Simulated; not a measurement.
# Rb2KF6V, r2SCAN: a self-consistent calculation at fixed positions

Program: an electronic-structure code (development build), plane waves with its own PAW datasets. The cell is a slab in vacuum. It was generated, and needn't be a real material.

## Input

Lengths are in Å, energies in eV and positions fractional. Keys for the starting density, mixing and convergence are left out.

```yaml
crystal:
  lattice:
    - [6.142885, 0.0, 0.0]
    - [3.119359, -5.385528, 0.0]
    - [0.0, 0.0, 20.98049456]
  atoms:
    - { symbol: Rb, position: [0.959165, 0.940241, 0.58271617] }
    - { symbol: Rb, position: [0.631363, 0.618215, 0.46626932] }
    - { symbol: K, position: [0.321186, 0.299901, 0.52025786] }
    - { symbol: F, position: [0.676664, 0.08452, 0.45931044] }
    - { symbol: F, position: [0.100755, 0.140204, 0.45201213] }
    - { symbol: F, position: [0.918108, 0.484362, 0.59486179] }
    - { symbol: F, position: [0.483449, 0.476721, 0.59013842] }
    - { symbol: F, position: [0.104896, 0.677231, 0.45123285] }
    - { symbol: F, position: [0.477786, 0.922493, 0.59100288] }
    - { symbol: V, position: [0.949666, 0.94745, 0.40513821] }
kpoints:
  mp_grid: { grid: [4, 4, 1], shift: [0.5, 0.5, 0.0] }
magnetization:
  spin_polarized: false
scf:
  occupations: { method: fermi_dirac }
  lower_state_search: "off"
hamiltonian:
  pseudopotentials: { kind: paw }
  xc: r2scan
efield:
  axis: 3
  dipole_correction: true
basis:
  ecutwfc: 500
```

## Result

- Free energy: -15875.7420 eV per cell, -1587.5742 eV per atom (its zero depends on the PAW datasets)
- Energy extrapolated to zero smearing: -15875.4963 eV per cell
- Valence electrons: 82
- k-points at the start of the run: 8
- Spin: not polarised

Electrons near each atom are the smooth valence density's integral over a sphere (radii in Å: Rb 1.40, K 1.40, F 0.96, V 1.40). The spheres may overlap, only waves up to 11 Å⁻¹ are summed, and the values aren't ionic charges.

| Atom | Electrons |
|---|---|
| Rb 1 | 7.44 |
| Rb 2 | 7.44 |
| K 3 | 7.99 |
| F 4 | 6.75 |
| F 5 | 6.68 |
| F 6 | 6.55 |
| F 7 | 6.59 |
| F 8 | 6.77 |
| F 9 | 6.57 |
| V 10 | 12.67 |

Long-wave Fourier components of the smooth valence density, as its integral over the cell times exp(-iG·r), in electrons:

| h k l | d, Å | Re | Im |
|---|---|---|---|
| 0 0 1 | 20.980 | -73.2 | 2.22 |
| 0 0 2 | 10.490 | 50.1 | -2.57 |
| 0 0 3 | 6.994 | -20.7 | -0.25 |
| 0 1 0 | 5.386 | 8.98 | 2.53 |
| 1 1 0 | 5.356 | 6.43 | 9.05 |
| 1 0 0 | 5.316 | 9.20 | 3.11 |
| 0 0 4 | 5.245 | -5.71 | 6.23 |
| 0 1 1 | 5.216 | -6.29 | -9.25 |
| 0 1 -1 | 5.216 | -8.62 | 6.56 |
| 1 1 1 | 5.190 | -0.12 | -14.1 |
| 1 1 -1 | 5.190 | -9.79 | -2.31 |
| 1 0 1 | 5.153 | -6.29 | -10.4 |
| 1 0 -1 | 5.153 | -8.42 | 6.34 |
| 0 1 2 | 4.791 | 1.47 | 11.2 |

This state isn't known to be the ground state.
